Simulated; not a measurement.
# O6H6Gd2, PBE: a self-consistent calculation at fixed positions

Program: an electronic-structure code (development build), plane waves with its own PAW datasets. The cell is strained, with displaced atoms. It was generated, and needn't be a real material.

## Input

Lengths are in Å, energies in eV and positions fractional. Keys for the starting density, mixing and convergence are left out.

```yaml
crystal:
  lattice:
    - [3.108223, 5.29942, -0.001284]
    - [-3.072005, 5.278509, 0.012413]
    - [-0.007858, 0.003686, 3.524393]
  atoms:
    - { symbol: O, position: [0.390177, 0.915511, 0.250023] }
    - { symbol: O, position: [0.081719, 0.308743, 0.741872] }
    - { symbol: O, position: [0.695667, 0.395436, 0.247504] }
    - { symbol: O, position: [0.605666, 0.084477, 0.759175] }
    - { symbol: O, position: [0.918, 0.686926, 0.248732] }
    - { symbol: O, position: [0.314112, 0.60687, 0.754856] }
    - { symbol: H, position: [0.26584, 0.875479, 0.246473] }
    - { symbol: H, position: [0.126118, 0.132769, 0.746691] }
    - { symbol: H, position: [0.863321, 0.272629, 0.254758] }
    - { symbol: H, position: [0.739614, 0.131367, 0.748392] }
    - { symbol: H, position: [0.862782, 0.873373, 0.269252] }
    - { symbol: H, position: [0.132251, 0.736023, 0.746771] }
    - { symbol: Gd, position: [0.329561, 0.332536, 0.243845] }
    - { symbol: Gd, position: [0.661343, 0.673005, 0.752863] }
kpoints:
  mp_grid: { grid: [4, 4, 5], shift: [0.5, 0.5, 0.0] }
magnetization:
  spin_polarized: false
scf:
  occupations: { method: cold, width: 0.1749 }
  lower_state_search: "off"
hamiltonian:
  pseudopotentials: { kind: paw }
  xc: pbe
basis:
  ecutwfc: 420
```

## Result

- Free energy: -22158.9021 eV per cell, -1582.7787 eV per atom (its zero depends on the PAW datasets)
- Energy extrapolated to zero smearing: -22158.8630 eV per cell
- Valence electrons: 78
- k-points at the start of the run: 40
- Spin: not polarised

Electrons near each atom are the smooth valence density's integral over a sphere (radii in Å: O 0.95, H 0.66, Gd 1.40). The spheres may overlap, only waves up to 11 Å⁻¹ are summed, and the values aren't ionic charges.

| Atom | Electrons |
|---|---|
| O 1 | 5.94 |
| O 2 | 5.87 |
| O 3 | 5.91 |
| O 4 | 5.85 |
| O 5 | 5.83 |
| O 6 | 5.85 |
| H 7 | 1.23 |
| H 8 | 1.06 |
| H 9 | 1.17 |
| H 10 | 0.99 |
| H 11 | 0.94 |
| H 12 | 0.98 |
| Gd 13 | 15.89 |
| Gd 14 | 15.91 |

Long-wave Fourier components of the smooth valence density, as its integral over the cell times exp(-iG·r), in electrons:

| h k l | d, Å | Re | Im |
|---|---|---|---|
| 1 0 0 | 5.352 | -16.0 | -0.34 |
| 0 1 0 | 5.320 | -15.6 | 0.21 |
| 1 1 0 | 5.289 | -16.3 | -0.78 |
| 0 0 1 | 3.524 | 0.86 | -0.03 |
| 1 -1 0 | 3.090 | 10.2 | 0.92 |
| 2 1 0 | 3.072 | 10.3 | 0.56 |
| 1 2 0 | 3.054 | 10.4 | 0.19 |
| 1 0 -1 | 2.947 | 9.42 | 0.74 |
| 0 1 1 | 2.945 | -10.5 | 0.42 |
| 1 0 1 | 2.940 | -11.0 | -0.76 |
| 1 1 1 | 2.936 | 9.74 | 0.94 |
| 0 1 -1 | 2.932 | 10.1 | -0.49 |
| 1 1 -1 | 2.930 | -9.85 | 0.19 |
| 2 0 0 | 2.676 | -10.6 | -0.06 |

This state isn't known to be the ground state.
